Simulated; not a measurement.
# La2Si4Al2, r2SCAN: a self-consistent calculation at fixed positions

Program: an electronic-structure code (development build), plane waves with its own PAW datasets. The cell is strained, with displaced atoms. It was generated, and needn't be a real material.

## Input

Lengths are in Å, energies in eV and positions fractional. Keys for the starting density, mixing and convergence are left out.

```yaml
crystal:
  lattice:
    - [2.083199, 3.593593, 0.012143]
    - [-2.083074, 3.593521, -0.01454]
    - [0.072728, -0.003771, 11.303867]
  atoms:
    - { symbol: La, position: [0.078417, 0.923431, 0.199682] }
    - { symbol: La, position: [0.004662, 0.992618, 0.817423] }
    - { symbol: Si, position: [0.356367, 0.336301, 0.991604] }
    - { symbol: Si, position: [0.671991, 0.602094, 0.009096] }
    - { symbol: Si, position: [0.338172, 0.406092, 0.37409] }
    - { symbol: Si, position: [0.713018, 0.647215, 0.63241] }
    - { symbol: Al, position: [0.331152, 0.351397, 0.60243] }
    - { symbol: Al, position: [0.683382, 0.70603, 0.417422] }
kpoints:
  mp_grid: { grid: [5, 5, 2], shift: [0.0, 0.0, 0.0] }
magnetization:
  spin_polarized: false
scf:
  occupations: { method: fermi_dirac, width: 0.0211 }
  lower_state_search: "off"
hamiltonian:
  pseudopotentials: { kind: paw }
  xc: r2scan
basis:
  ecutwfc: 500
```

## Result

- Free energy: -16169.3967 eV per cell, -2021.1746 eV per atom (its zero depends on the PAW datasets)
- Energy extrapolated to zero smearing: -16169.3942 eV per cell
- Valence electrons: 44
- k-points at the start of the run: 26
- Spin: not polarised

Electrons near each atom are the smooth valence density's integral over a sphere (radii in Å: La 1.40, Si 1.40, Al 1.40). The spheres may overlap, only waves up to 11 Å⁻¹ are summed, and the values aren't ionic charges.

| Atom | Electrons |
|---|---|
| La 1 | 8.27 |
| La 2 | 8.26 |
| Si 3 | 3.63 |
| Si 4 | 3.62 |
| Si 5 | 3.63 |
| Si 6 | 3.65 |
| Al 7 | 2.30 |
| Al 8 | 2.32 |

Long-wave Fourier components of the smooth valence density, as the integral over the cell of the density times exp(-iG·r), in electrons:

| h k l | d, Å | Re | Im |
|---|---|---|---|
| 0 0 1 | 11.303 | 5.10 | -0.03 |
| 0 0 2 | 5.652 | -4.84 | 1.07 |
| 0 0 3 | 3.768 | -3.10 | 1.35 |
| 1 0 0 | 3.604 | 5.83 | -2.22 |
| 0 1 0 | 3.604 | 4.26 | 2.84 |
| 1 1 0 | 3.594 | 7.39 | 0.62 |
| 0 1 -1 | 3.445 | 2.13 | -0.48 |
| 1 0 1 | 3.445 | -0.22 | -0.19 |
| 1 1 -1 | 3.425 | 3.32 | 0.33 |
| 1 1 1 | 3.424 | 5.39 | -1.33 |
| 1 0 -1 | 3.423 | 6.31 | -1.43 |
| 0 1 1 | 3.423 | 4.80 | 0.43 |
| 0 1 -2 | 3.055 | -9.19 | -2.79 |
| 1 0 2 | 3.054 | -6.52 | 2.41 |

This state isn't known to be the ground state.
